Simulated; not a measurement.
# Ti3Ni, PBE: a self-consistent calculation at fixed positions

Program: an electronic-structure code (development build), plane waves with its own PAW datasets. The cell is a known structure type with other elements put in, at an estimated volume. It was generated, and needn't be a real material.

## Input

Lengths are in Å, energies in eV and positions fractional. Keys for the starting density, mixing and convergence are left out.

```yaml
crystal:
  lattice:
    - [4.064557, 0.0, 0.0]
    - [0.0, 4.064557, 0.0]
    - [0.0, 0.0, 3.513231]
  atoms:
    - { symbol: Ti, position: [0.5, 0.5, 0.0] }
    - { symbol: Ni, position: [0.0, 0.0, 0.0] }
    - { symbol: Ti, position: [0.0, 0.5, 0.5] }
    - { symbol: Ti, position: [0.5, 0.0, 0.5] }
kpoints:
  mp_grid: { grid: [5, 5, 5], shift: [0.0, 0.0, 0.5] }
magnetization:
  spin_polarized: false
scf:
  occupations: { method: fermi_dirac }
  lower_state_search: "off"
hamiltonian:
  pseudopotentials: { kind: paw }
  xc: pbe
basis:
  ecutwfc: 420
```

## Result

- Free energy: -13339.0964 eV per cell, -3334.7741 eV per atom (its zero depends on the PAW datasets)
- Energy extrapolated to zero smearing: -13338.9781 eV per cell
- Valence electrons: 54
- k-points at the start of the run: 18
- Spin: not polarised

Electrons near each atom are the smooth valence density's integral over a sphere (radii in Å: Ti 1.40, Ni 1.38). The spheres may overlap, only waves up to 11 Å⁻¹ are summed, and the values aren't ionic charges.

| Atom | Electrons |
|---|---|
| Ti 1 | 11.14 |
| Ni 2 | 17.83 |
| Ti 3 | 11.12 |
| Ti 4 | 11.12 |

Long-wave Fourier components of the smooth valence density, as its integral over the cell times exp(-iG·r), in electrons:

| h k l | d, Å | Re | Im |
|---|---|---|---|
| 0 1 0 | 4.065 | 6.34 | 0.00 |
| 1 0 0 | 4.065 | 6.34 | 0.00 |
| 0 0 1 | 3.513 | 6.40 | 0.00 |
| 1 1 0 | 2.874 | 6.32 | 0.00 |
| 1 -1 0 | 2.874 | 6.32 | 0.00 |
| 0 1 1 | 2.658 | 6.22 | 0.00 |
| 0 1 -1 | 2.658 | 6.22 | 0.00 |
| 1 0 1 | 2.658 | 6.22 | 0.00 |
| 1 0 -1 | 2.658 | 6.22 | 0.00 |
| 1 1 1 | 2.224 | 27.7 | 0.00 |
| 1 1 -1 | 2.224 | 27.7 | 0.00 |
| 1 -1 1 | 2.224 | 27.7 | 0.00 |
| 1 -1 -1 | 2.224 | 27.7 | 0.00 |
| 0 2 0 | 2.032 | 25.3 | 0.00 |

This state isn't known to be the ground state.
